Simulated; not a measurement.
# Ag6K2Se4, PBE: a self-consistent calculation at fixed positions

Program: an electronic-structure code (development build), plane waves with its own PAW datasets. The cell is a crystal's, with a point defect. It was generated, and needn't be a real material.

## Input

Lengths are in Å, energies in eV and positions fractional. Keys for the starting density, mixing and convergence are left out.

```yaml
crystal:
  lattice:
    - [-0.066464, 4.464386, 0.071412]
    - [8.456131, -2.358102, 0.103595]
    - [3.698821, -0.185998, -7.78152]
  atoms:
    - { symbol: Ag, position: [0.713199, 0.398109, 0.555542] }
    - { symbol: Ag, position: [0.3275, 0.668968, 0.39131] }
    - { symbol: K, position: [0.136772, 0.267455, 0.935547] }
    - { symbol: K, position: [0.865229, 0.746021, 0.021762] }
    - { symbol: Ag, position: [0.642885, 0.159571, 0.376517] }
    - { symbol: Ag, position: [0.390396, 0.825064, 0.670546] }
    - { symbol: Se, position: [0.464242, 0.008504, 0.784245] }
    - { symbol: Se, position: [0.518521, 0.944604, 0.237741] }
    - { symbol: Se, position: [0.240281, 0.403848, 0.290312] }
    - { symbol: Ag, position: [0.779002, 0.612565, 0.710137] }
    - { symbol: Ag, position: [0.992734, 0.069298, 0.628391] }
    - { symbol: Se, position: [0.937633, 0.835975, 0.457284] }
kpoints:
  mp_grid: { grid: [4, 3, 3], shift: [0.5, 0.5, 0.0] }
magnetization:
  spin_polarized: false
scf:
  occupations: { method: fermi_dirac }
  lower_state_search: "off"
hamiltonian:
  pseudopotentials: { kind: paw }
  xc: pbe
basis:
  ecutwfc: 420
```

## Result

- Free energy: -70493.8216 eV per cell, -5874.4851 eV per atom (its zero depends on the PAW datasets)
- Energy extrapolated to zero smearing: -70493.7588 eV per cell
- Valence electrons: 196
- k-points at the start of the run: 18
- Spin: not polarised

Electrons near each atom are the smooth valence density's integral over a sphere (radii in Å: Ag 1.40, K 1.40, Se 1.40). The spheres may overlap, only waves up to 11 Å⁻¹ are summed, and the values aren't ionic charges.

| Atom | Electrons |
|---|---|
| Ag 1 | 17.91 |
| Ag 2 | 18.31 |
| K 3 | 7.82 |
| K 4 | 7.85 |
| Ag 5 | 18.05 |
| Ag 6 | 18.43 |
| Se 7 | 15.41 |
| Se 8 | 15.33 |
| Se 9 | 14.86 |
| Ag 10 | 18.29 |
| Ag 11 | 18.16 |
| Se 12 | 15.19 |

Long-wave Fourier components of the smooth valence density, as its integral over the cell times exp(-iG·r), in electrons:

| h k l | d, Å | Re | Im |
|---|---|---|---|
| 0 0 1 | 7.838 | -66.9 | 11.3 |
| 0 1 0 | 7.667 | 20.6 | 18.4 |
| 0 1 1 | 7.158 | -10.8 | 3.69 |
| 0 1 -1 | 4.610 | 11.1 | -14.0 |
| 1 -1 0 | 4.299 | -20.5 | 3.21 |
| 0 1 2 | 4.281 | -5.35 | -10.3 |
| 1 0 0 | 4.268 | -18.4 | 9.90 |
| 0 2 1 | 4.196 | 12.9 | 10.2 |
| 1 -1 -1 | 4.029 | -17.7 | -5.50 |
| 0 0 2 | 3.919 | -21.1 | 4.05 |
| 1 0 1 | 3.887 | -13.2 | -2.34 |
| 0 2 0 | 3.833 | 2.18 | 4.76 |
| 1 0 -1 | 3.624 | 17.2 | -22.6 |
| 0 2 2 | 3.579 | -19.2 | -11.3 |

This state isn't known to be the ground state.
